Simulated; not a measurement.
# Na6Al2C4, r2SCAN: a self-consistent calculation at fixed positions

Program: an electronic-structure code (development build), plane waves with its own PAW datasets. The cell is a known structure type with other elements put in, then strained and with its atoms displaced. It was generated, and needn't be a real material.

## Input

Lengths are in Å, energies in eV and positions fractional. Keys for the starting density, mixing and convergence are left out.

```yaml
crystal:
  lattice:
    - [0.039105, -0.147142, 5.344423]
    - [6.08089, -0.049045, 0.043584]
    - [2.973122, 6.276642, -2.810152]
  atoms:
    - { symbol: Na, position: [0.232467, 0.502506, 0.988302] }
    - { symbol: Na, position: [0.755413, 0.483752, 0.004293] }
    - { symbol: Al, position: [0.264573, 0.997686, 0.007861] }
    - { symbol: Al, position: [0.751583, 0.006783, 0.986267] }
    - { symbol: C, position: [0.093592, 0.08848, 0.189651] }
    - { symbol: C, position: [0.917812, 0.903218, 0.805542] }
    - { symbol: C, position: [0.397619, 0.293054, 0.802453] }
    - { symbol: C, position: [0.587469, 0.696317, 0.202261] }
    - { symbol: Na, position: [0.306022, 0.011088, 0.608824] }
    - { symbol: Na, position: [0.683636, 0.006611, 0.377404] }
    - { symbol: Na, position: [0.17299, 0.614535, 0.368447] }
    - { symbol: Na, position: [0.822421, 0.374477, 0.621549] }
kpoints:
  mp_grid: { grid: [4, 4, 3], shift: [0.5, 0.5, 0.0] }
magnetization:
  spin_polarized: false
scf:
  occupations: { method: gaussian, width: 0.0309 }
  lower_state_search: "off"
hamiltonian:
  pseudopotentials: { kind: paw }
  xc: r2scan
basis:
  ecutwfc: 500
```

## Result

- Free energy: -11010.5291 eV per cell, -917.5441 eV per atom (its zero depends on the PAW datasets)
- Energy extrapolated to zero smearing: -11010.5279 eV per cell
- Valence electrons: 76
- k-points at the start of the run: 24
- Spin: not polarised

Electrons near each atom are the smooth valence density's integral over a sphere (radii in Å: Na 1.40, Al 1.40, C 1.06). The spheres may overlap, only waves up to 11 Å⁻¹ are summed, and the values aren't ionic charges.

| Atom | Electrons |
|---|---|
| Na 1 | 8.45 |
| Na 2 | 8.43 |
| Al 3 | 2.60 |
| Al 4 | 2.51 |
| C 5 | 3.51 |
| C 6 | 3.47 |
| C 7 | 3.47 |
| C 8 | 3.42 |
| Na 9 | 8.32 |
| Na 10 | 8.31 |
| Na 11 | 8.31 |
| Na 12 | 8.33 |

Long-wave Fourier components of the smooth valence density, as its integral over the cell times exp(-iG·r), in electrons:

| h k l | d, Å | Re | Im |
|---|---|---|---|
| 0 0 1 | 6.220 | 1.71 | -0.41 |
| 0 1 0 | 5.495 | -4.08 | -1.95 |
| 0 1 1 | 5.430 | -3.86 | 0.17 |
| 1 0 -1 | 5.003 | 0.21 | -0.65 |
| 1 0 0 | 4.814 | 2.38 | -0.54 |
| 1 1 0 | 4.039 | -0.94 | 0.17 |
| 1 -1 -1 | 3.984 | -0.34 | -0.73 |
| 1 1 -1 | 3.468 | -5.95 | 0.42 |
| 0 1 -1 | 3.450 | -23.7 | 0.50 |
| 0 1 2 | 3.402 | -21.4 | -2.36 |
| 1 -1 -2 | 3.401 | 7.16 | -0.22 |
| 1 0 -2 | 3.362 | -0.33 | 0.23 |
| 1 1 1 | 3.313 | 8.96 | 0.33 |
| 1 -1 0 | 3.311 | -10.2 | -0.47 |

This state isn't known to be the ground state.
